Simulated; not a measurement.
# Ca2Mn4, PBE +U with spin-orbit coupling: a self-consistent calculation at fixed positions

Program: an electronic-structure code (development build), plane waves with its own PAW datasets. The cell is a known structure type with other elements put in, then strained and with its atoms displaced. It was generated, and needn't be a real material.

## Input

Lengths are in Å, energies in eV and positions fractional. Keys for the starting density, mixing and convergence are left out.

```yaml
crystal:
  lattice:
    - [-0.000346, 3.645508, 3.645666]
    - [3.645732, -0.000246, 3.645565]
    - [3.645531, 3.645207, -4.5e-05]
  atoms:
    - { symbol: Ca, position: [0.999648, 0.014505, 0.02615] }
    - { symbol: Ca, position: [0.266788, 0.240209, 0.226516] }
    - { symbol: Mn, position: [0.612422, 0.624982, 0.61865], spin: 4.5, spin_axis: [0.70714, 0.70708, -1.0e-05] }
    - { symbol: Mn, position: [0.110448, 0.629745, 0.639664], spin: -4.5, spin_axis: [0.70714, 0.70708, -1.0e-05] }
    - { symbol: Mn, position: [0.643963, 0.625221, 0.106887], spin: 4.5, spin_axis: [0.70714, 0.70708, -1.0e-05] }
    - { symbol: Mn, position: [0.602197, 0.139543, 0.634667], spin: -4.5, spin_axis: [0.70714, 0.70708, -1.0e-05] }
kpoints:
  mp_grid: { grid: [4, 4, 4], shift: [0.0, 0.0, 0.0] }
magnetization:
  noncollinear: true
  spin_orbit: true
scf:
  occupations: { method: fermi_dirac, width: 0.0354 }
hamiltonian:
  pseudopotentials: { kind: paw_fr }
  xc: pbe
  hubbard:
    projectors: all-electron-ortho-atomic
    sites: [{ species: Mn, l: d, u_eff: 5.64 }]
basis:
  ecutwfc: 420
```

## Result

- Free energy: -19216.2300 eV per cell, -3202.7050 eV per atom (its zero depends on the PAW datasets)
- Energy extrapolated to zero smearing: -19216.2240 eV per cell
- Valence electrons: 80
- k-points at the start of the run: 64
- Spin: spinor wavefunctions
- Total spin moment of the cell: about (-0.1, 0.0, 0.1) μB

Electrons near each atom are the smooth valence density's integral over a sphere (radii in Å: Ca 1.40, Mn 1.40). The spheres may overlap, only waves up to 11 Å⁻¹ are summed, and the values aren't ionic charges. The spin moments are the program's own, under a smooth weight round each atom that overlaps its neighbours', so an atom can show some of a neighbour's spin and they needn't add up to the total.

| Atom | Electrons | Spin moment (x, y, z), μB |
|---|---|---|
| Ca 1 | 8.79 | -0.01, 0.00, 0.02 |
| Ca 2 | 8.79 | -0.01, 0.00, 0.01 |
| Mn 3 | 14.55 | 1.61, -0.26, -3.09 |
| Mn 4 | 14.62 | -1.72, 0.28, 2.90 |
| Mn 5 | 14.64 | 1.68, -0.17, -2.83 |
| Mn 6 | 14.59 | -1.62, 0.14, 3.09 |

Eigenvalues of the Hubbard occupation matrices (spin and orbital together):

- Mn 3 3d: 0.03 0.03 0.04 0.08 0.69 0.95 0.96 0.96 0.98 0.98
- Mn 4 3d: 0.03 0.04 0.04 0.07 0.79 0.94 0.96 0.96 0.97 0.98
- Mn 5 3d: 0.03 0.04 0.05 0.08 0.83 0.93 0.96 0.96 0.96 0.97
- Mn 6 3d: 0.03 0.03 0.04 0.07 0.70 0.95 0.96 0.96 0.98 0.98

Long-wave Fourier components of the smooth valence density, as its integral over the cell times exp(-iG·r), in electrons:

| h k l | d, Å | Re | Im |
|---|---|---|---|
| 1 0 0 | 4.210 | -10.9 | 10.0 |
| 0 1 0 | 4.210 | -10.3 | 9.06 |
| 0 0 1 | 4.209 | -7.22 | 11.1 |
| 1 1 1 | 4.209 | -12.7 | -10.7 |
| 0 1 1 | 3.646 | -0.57 | -3.12 |
| 1 1 0 | 3.646 | -1.83 | -0.24 |
| 1 0 1 | 3.646 | 2.33 | -1.17 |
| 1 -1 0 | 2.578 | 9.96 | -4.04 |
| 1 0 -1 | 2.578 | 9.79 | 2.34 |
| 1 2 1 | 2.578 | 9.61 | -1.66 |
| 2 1 1 | 2.578 | 9.68 | -3.54 |
| 0 1 -1 | 2.578 | 9.75 | 1.53 |
| 1 1 2 | 2.578 | 9.33 | -5.07 |
| 1 -1 -1 | 2.199 | 15.0 | 17.4 |

This state isn't known to be the ground state.
